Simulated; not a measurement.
# F6MoHg, r2SCAN: a self-consistent calculation at fixed positions

Program: an electronic-structure code (development build), plane waves with its own PAW datasets. The cell is a crystal's, with a point defect. It was generated, and needn't be a real material.

## Input

Lengths are in Å, energies in eV and positions fractional. Keys for the starting density, mixing and convergence are left out.

```yaml
crystal:
  lattice:
    - [5.207174, -0.007426, 0.00625]
    - [-2.610018, 4.516964, -0.004458]
    - [0.010082, -3.010258, 4.831875]
  atoms:
    - { symbol: F, position: [0.253077, 0.908732, 0.819776] }
    - { symbol: F, position: [0.854694, 0.091054, 0.810708] }
    - { symbol: F, position: [0.608256, 0.574119, 0.76041] }
    - { symbol: F, position: [0.797396, 0.155412, 0.212294] }
    - { symbol: F, position: [0.12275, 0.898474, 0.259219] }
    - { symbol: F, position: [0.414449, 0.478016, 0.215284] }
    - { symbol: Mo, position: [0.981991, 0.011718, 0.032434] }
    - { symbol: Hg, position: [0.471681, 0.991676, 0.455183] }
kpoints:
  mp_grid: { grid: [4, 5, 4], shift: [0.0, 0.5, 0.0] }
magnetization:
  spin_polarized: false
scf:
  occupations: { method: fermi_dirac }
  lower_state_search: "off"
hamiltonian:
  pseudopotentials: { kind: paw }
  xc: r2scan
total_charge: -1
basis:
  ecutwfc: 500
```

## Result

- Free energy: -23641.0181 eV per cell, -2955.1273 eV per atom (its zero depends on the PAW datasets)
- Energy extrapolated to zero smearing: -23640.9146 eV per cell
- Valence electrons: 77
- k-points at the start of the run: 42
- Spin: not polarised

Electrons near each atom are the smooth valence density's integral over a sphere (radii in Å: F 0.96, Mo 1.40, Hg 1.40). The spheres may overlap, only waves up to 11 Å⁻¹ are summed, and the values aren't ionic charges.

| Atom | Electrons |
|---|---|
| F 1 | 6.78 |
| F 2 | 6.93 |
| F 3 | 6.79 |
| F 4 | 7.07 |
| F 5 | 6.95 |
| F 6 | 6.76 |
| Mo 7 | 15.06 |
| Hg 8 | 19.01 |

Long-wave Fourier components of the smooth valence density, as its integral over the cell times exp(-iG·r), in electrons:

| h k l | d, Å | Re | Im |
|---|---|---|---|
| 0 0 1 | 4.831 | 2.71 | -7.22 |
| 0 1 -1 | 4.310 | 2.47 | 1.81 |
| 1 -1 0 | 4.309 | 0.41 | 0.68 |
| 1 0 0 | 4.304 | -5.87 | -0.62 |
| 1 -1 1 | 3.837 | 23.4 | 8.10 |
| 0 1 0 | 3.830 | 30.8 | 0.65 |
| 1 0 -1 | 3.823 | 28.0 | 3.98 |
| 0 1 -2 | 2.826 | 16.9 | -11.5 |
| 1 0 1 | 2.826 | 14.1 | 2.87 |
| 1 -1 -1 | 2.823 | 17.0 | 2.19 |
| 1 -2 1 | 2.608 | 4.36 | 5.48 |
| 2 -1 0 | 2.604 | -4.61 | 5.49 |
| 1 1 -1 | 2.602 | 11.2 | 5.09 |
| 1 -1 2 | 2.442 | -4.51 | -9.66 |

This state isn't known to be the ground state.
